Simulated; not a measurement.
# Cu2Rh4S8, PBEsol: a self-consistent calculation at fixed positions

Program: an electronic-structure code (development build), plane waves with its own PAW datasets. The cell is a slab in vacuum. It was generated, and needn't be a real material.

## Input

Lengths are in Å, energies in eV and positions fractional. Keys for the starting density, mixing and convergence are left out.

```yaml
crystal:
  lattice:
    - [6.86756, 0.0, 0.0]
    - [0.300544, -6.835982, 0.0]
    - [0.0, 0.0, 18.5803045]
  atoms:
    - { symbol: Cu, position: [0.822898, 0.19144, 0.48501921] }
    - { symbol: Cu, position: [0.822376, 0.700247, 0.599305] }
    - { symbol: Rh, position: [0.311519, 0.966278, 0.54893809] }
    - { symbol: Rh, position: [0.565584, 0.663554, 0.4164074] }
    - { symbol: Rh, position: [0.068431, 0.696306, 0.40951105] }
    - { symbol: Rh, position: [0.324321, 0.443066, 0.53543146] }
    - { symbol: S, position: [0.317724, 0.473115, 0.41804024] }
    - { symbol: S, position: [0.548664, 0.182466, 0.55296897] }
    - { symbol: S, position: [0.534097, 0.689142, 0.53450366] }
    - { symbol: S, position: [0.808689, 0.450097, 0.400695] }
    - { symbol: S, position: [0.089158, 0.708455, 0.53666331] }
    - { symbol: S, position: [0.78811, 0.930144, 0.41504892] }
    - { symbol: S, position: [0.313744, 0.929926, 0.4214294] }
    - { symbol: S, position: [0.080323, 0.203107, 0.5507421] }
kpoints:
  mp_grid: { grid: [3, 3, 1], shift: [0.0, 0.5, 0.0] }
magnetization:
  spin_polarized: false
scf:
  occupations: { method: fermi_dirac }
hamiltonian:
  pseudopotentials: { kind: paw }
  xc: pbesol
basis:
  ecutwfc: 420
efield:
  axis: 3
  dipole_correction: true
```

## Result

- Free energy: -45611.6546 eV per cell, -3257.9753 eV per atom (its zero depends on the PAW datasets)
- Energy extrapolated to zero smearing: -45611.4877 eV per cell
- Valence electrons: 154
- k-points at the start of the run: 5
- Spin: not polarised

Electrons near each atom are the smooth valence density's integral over a sphere (radii in Å: Cu 1.40, Rh 1.40, S 1.32). The spheres may overlap, only waves up to 11 Å⁻¹ are summed, and the values aren't ionic charges.

| Atom | Electrons |
|---|---|
| Cu 1 | 18.86 |
| Cu 2 | 18.37 |
| Rh 3 | 16.55 |
| Rh 4 | 16.72 |
| Rh 5 | 16.35 |
| Rh 6 | 16.61 |
| S 7 | 5.67 |
| S 8 | 5.44 |
| S 9 | 5.61 |
| S 10 | 5.37 |
| S 11 | 5.48 |
| S 12 | 5.27 |
| S 13 | 5.26 |
| S 14 | 5.49 |

Long-wave Fourier components of the smooth valence density, as its integral over the cell times exp(-iG·r), in electrons:

| h k l | d, Å | Re | Im |
|---|---|---|---|
| 0 0 1 | 18.580 | -138 | -5.21 |
| 0 0 2 | 9.290 | 95.2 | 6.30 |
| 1 0 0 | 6.861 | 0.87 | 1.75 |
| 0 1 0 | 6.836 | -11.6 | 27.5 |
| 1 0 1 | 6.436 | 0.97 | 0.42 |
| 1 0 -1 | 6.436 | -0.26 | 0.22 |
| 0 1 1 | 6.415 | 13.4 | -14.9 |
| 0 1 -1 | 6.415 | 4.04 | -25.6 |
| 0 0 3 | 6.193 | -42.8 | -1.82 |
| 1 0 2 | 5.519 | -6.47 | -4.66 |
| 1 0 -2 | 5.519 | -0.01 | -5.76 |
| 0 1 2 | 5.506 | -9.48 | -7.10 |
| 0 1 -2 | 5.506 | 6.42 | 10.2 |
| 1 1 0 | 4.953 | 3.13 | 0.77 |

This state isn't known to be the ground state.
